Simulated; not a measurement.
# C8Sn4, a composed functional: a self-consistent calculation at fixed positions

Program: an electronic-structure code (development build), plane waves with its own PAW datasets. The cell is a known structure type with other elements put in, at an estimated volume. It was generated, and needn't be a real material.

## Input

Lengths are in Å, energies in eV and positions fractional. Keys for the starting density, mixing and convergence are left out.

```yaml
crystal:
  lattice:
    - [6.193526, 0.0, 0.0]
    - [0.0, 7.31731, 0.0]
    - [0.0, 0.0, 3.520765]
  atoms:
    - { symbol: C, position: [0.022, 0.845, 0.25] }
    - { symbol: C, position: [0.978, 0.155, 0.75] }
    - { symbol: C, position: [0.522, 0.655, 0.25] }
    - { symbol: C, position: [0.478, 0.345, 0.75] }
    - { symbol: C, position: [0.644, 0.075, 0.25] }
    - { symbol: C, position: [0.356, 0.925, 0.75] }
    - { symbol: C, position: [0.144, 0.425, 0.25] }
    - { symbol: C, position: [0.856, 0.575, 0.75] }
    - { symbol: Sn, position: [0.231, 0.074, 0.25] }
    - { symbol: Sn, position: [0.769, 0.926, 0.75] }
    - { symbol: Sn, position: [0.731, 0.426, 0.25] }
    - { symbol: Sn, position: [0.269, 0.574, 0.75] }
kpoints:
  mp_grid: { grid: [3, 3, 5], shift: [0.0, 0.0, 0.0] }
magnetization:
  spin_polarized: false
scf:
  occupations: { method: tetrahedron }
  lower_state_search: "off"
hamiltonian:
  pseudopotentials: { kind: paw }
  xc: { exchange: r2scan, correlation: pbe }
basis:
  ecutwfc: 500
```

## Result

- Free energy: -26132.3536 eV per cell, -2177.6961 eV per atom (its zero depends on the PAW datasets)
- Valence electrons: 88
- k-points at the start of the run: 12
- Spin: not polarised

Electrons near each atom are the smooth valence density's integral over a sphere (radii in Å: C 1.06, Sn 1.40). The spheres may overlap, only waves up to 11 Å⁻¹ are summed, and the values aren't ionic charges.

| Atom | Electrons |
|---|---|
| C 1 | 3.41 |
| C 2 | 3.41 |
| C 3 | 3.41 |
| C 4 | 3.41 |
| C 5 | 3.43 |
| C 6 | 3.43 |
| C 7 | 3.43 |
| C 8 | 3.43 |
| Sn 9 | 12.44 |
| Sn 10 | 12.44 |
| Sn 11 | 12.44 |
| Sn 12 | 12.44 |

Long-wave Fourier components of the smooth valence density, as its integral over the cell times exp(-iG·r), in electrons:

| h k l | d, Å | Re | Im |
|---|---|---|---|
| 1 1 0 | 4.727 | 4.67 | 0.00 |
| 1 -1 0 | 4.727 | 4.67 | 0.00 |
| 0 2 0 | 3.659 | 24.9 | 0.00 |
| 0 1 1 | 3.173 | -11.5 | 0.00 |
| 0 1 -1 | 3.173 | 11.5 | 0.00 |
| 1 2 0 | 3.150 | -19.4 | 0.00 |
| 1 -2 0 | 3.150 | 19.4 | 0.00 |
| 2 0 0 | 3.097 | -25.4 | 0.00 |
| 2 1 0 | 2.852 | -5.30 | 0.00 |
| 2 -1 0 | 2.852 | 5.30 | 0.00 |
| 1 1 1 | 2.824 | -22.0 | 0.00 |
| 1 1 -1 | 2.824 | 22.0 | 0.00 |
| 1 -1 1 | 2.824 | -22.0 | 0.00 |
| 1 -1 -1 | 2.824 | 22.0 | 0.00 |

This state isn't known to be the ground state.
